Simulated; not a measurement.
# F6Rb2KCr, PBE: a self-consistent calculation at fixed positions

Program: an electronic-structure code (development build), plane waves with its own PAW datasets. The cell is strained, with displaced atoms. It was generated, and needn't be a real material.

## Input

Lengths are in Å, energies in eV and positions fractional. Keys for the starting density, mixing and convergence are left out.

```yaml
crystal:
  lattice:
    - [-0.106929, 4.494053, 4.523906]
    - [4.456616, -0.045832, 4.462809]
    - [4.476924, 4.453263, -0.066139]
  atoms:
    - { symbol: F, position: [0.783895, 0.211409, 0.211637] }
    - { symbol: F, position: [0.210178, 0.783551, 0.227502] }
    - { symbol: F, position: [0.236219, 0.774756, 0.773916] }
    - { symbol: F, position: [0.779498, 0.20775, 0.783167] }
    - { symbol: F, position: [0.219093, 0.215813, 0.784554] }
    - { symbol: F, position: [0.764224, 0.781921, 0.226649] }
    - { symbol: Rb, position: [0.255603, 0.246402, 0.241358] }
    - { symbol: Rb, position: [0.75207, 0.76316, 0.734693] }
    - { symbol: K, position: [0.502476, 0.468891, 0.52311] }
    - { symbol: Cr, position: [0.009945, 0.000354, 0.007186] }
kpoints:
  mp_grid: { grid: [4, 4, 4], shift: [0.5, 0.0, 0.0] }
magnetization:
  spin_polarized: false
scf:
  occupations: { method: fermi_dirac }
  lower_state_search: "off"
hamiltonian:
  pseudopotentials: { kind: paw }
  xc: pbe
basis:
  ecutwfc: 420
```

## Result

- Free energy: -16309.6652 eV per cell, -1630.9665 eV per atom (its zero depends on the PAW datasets)
- Energy extrapolated to zero smearing: -16309.4588 eV per cell
- Valence electrons: 83
- k-points at the start of the run: 32
- Spin: not polarised

Electrons near each atom are the smooth valence density's integral over a sphere (radii in Å: F 0.96, Rb 1.40, K 1.40, Cr 1.40). The spheres may overlap, only waves up to 11 Å⁻¹ are summed, and the values aren't ionic charges.

| Atom | Electrons |
|---|---|
| F 1 | 6.71 |
| F 2 | 6.70 |
| F 3 | 6.68 |
| F 4 | 6.69 |
| F 5 | 6.71 |
| F 6 | 6.67 |
| Rb 7 | 7.44 |
| Rb 8 | 7.44 |
| K 9 | 7.93 |
| Cr 10 | 13.85 |

Long-wave Fourier components of the smooth valence density, as its integral over the cell times exp(-iG·r), in electrons:

| h k l | d, Å | Re | Im |
|---|---|---|---|
| 1 0 0 | 5.293 | 11.1 | -0.51 |
| 0 0 1 | 5.229 | 11.6 | 0.46 |
| 0 1 0 | 5.199 | 13.9 | -1.15 |
| 1 1 1 | 5.128 | 11.7 | -1.22 |
| 1 1 0 | 4.525 | 19.2 | 0.93 |
| 0 1 1 | 4.518 | 19.5 | -2.23 |
| 1 0 1 | 4.496 | 19.4 | -2.88 |
| 1 0 -1 | 3.243 | 14.0 | 0.60 |
| 1 -1 0 | 3.218 | 14.4 | -0.04 |
| 0 1 -1 | 3.192 | 13.9 | 0.15 |
| 2 1 1 | 3.187 | 13.6 | -3.45 |
| 1 1 2 | 3.157 | 13.9 | -1.97 |
| 1 2 1 | 3.153 | 13.9 | -0.36 |
| 1 -1 -1 | 2.759 | 3.10 | 1.22 |

This state isn't known to be the ground state.
